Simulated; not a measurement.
# KScS2, a composed functional: a self-consistent calculation at fixed positions

Program: an electronic-structure code (development build), plane waves with its own PAW datasets. The cell is strained, with displaced atoms. It was generated, and needn't be a real material.

## Input

Lengths are in Å, energies in eV and positions fractional. Keys for the starting density, mixing and convergence are left out.

```yaml
crystal:
  lattice:
    - [3.577187, -0.077311, 0.002996]
    - [-1.855547, 3.383669, 0.048204]
    - [0.050327, -2.120971, 7.342826]
  atoms:
    - { symbol: K, position: [0.98669, 0.911998, 0.994802] }
    - { symbol: Sc, position: [0.564031, 0.02059, 0.546475] }
    - { symbol: S, position: [0.219426, 0.455403, 0.669328] }
    - { symbol: S, position: [0.855057, 0.633583, 0.301395] }
kpoints:
  mp_grid: { grid: [6, 6, 3], shift: [0.0, 0.0, 0.5] }
magnetization:
  spin_polarized: false
scf:
  occupations: { method: cold, width: 0.0899 }
  lower_state_search: "off"
hamiltonian:
  pseudopotentials: { kind: paw }
  xc: { exchange: pbe, correlation: vwn5 }
basis:
  ecutwfc: 420
```

## Result

- Free energy: -5559.7993 eV per cell, -1389.9498 eV per atom (its zero depends on the PAW datasets)
- Energy extrapolated to zero smearing: -5559.7993 eV per cell
- Valence electrons: 32
- k-points at the start of the run: 56
- Spin: not polarised

Electrons near each atom are the smooth valence density's integral over a sphere (radii in Å: K 1.40, Sc 1.40, S 1.32). The spheres may overlap, only waves up to 11 Å⁻¹ are summed, and the values aren't ionic charges.

| Atom | Electrons |
|---|---|
| K 1 | 7.91 |
| Sc 2 | 9.96 |
| S 3 | 5.75 |
| S 4 | 5.37 |

Long-wave Fourier components of the smooth valence density, as its integral over the cell times exp(-iG·r), in electrons:

| h k l | d, Å | Re | Im |
|---|---|---|---|
| 0 0 1 | 7.373 | -5.78 | 2.51 |
| 0 0 2 | 3.687 | 7.08 | -4.54 |
| 0 1 -1 | 3.290 | -2.81 | 2.00 |
| 0 1 0 | 3.225 | 6.21 | 3.43 |
| 1 -1 0 | 3.181 | -0.83 | -0.53 |
| 1 0 0 | 3.076 | 1.58 | 2.38 |
| 1 -1 1 | 3.071 | 4.73 | -6.45 |
| 1 0 -1 | 2.972 | 6.18 | 1.24 |
| 0 1 -2 | 2.823 | 13.9 | 2.74 |
| 1 -1 -1 | 2.790 | 14.2 | -2.39 |
| 1 0 1 | 2.722 | 12.0 | -3.51 |
| 0 1 1 | 2.705 | 2.15 | 4.16 |
| 1 -1 2 | 2.583 | 2.91 | 3.09 |
| 1 0 -2 | 2.519 | 0.26 | -1.48 |

This state isn't known to be the ground state.
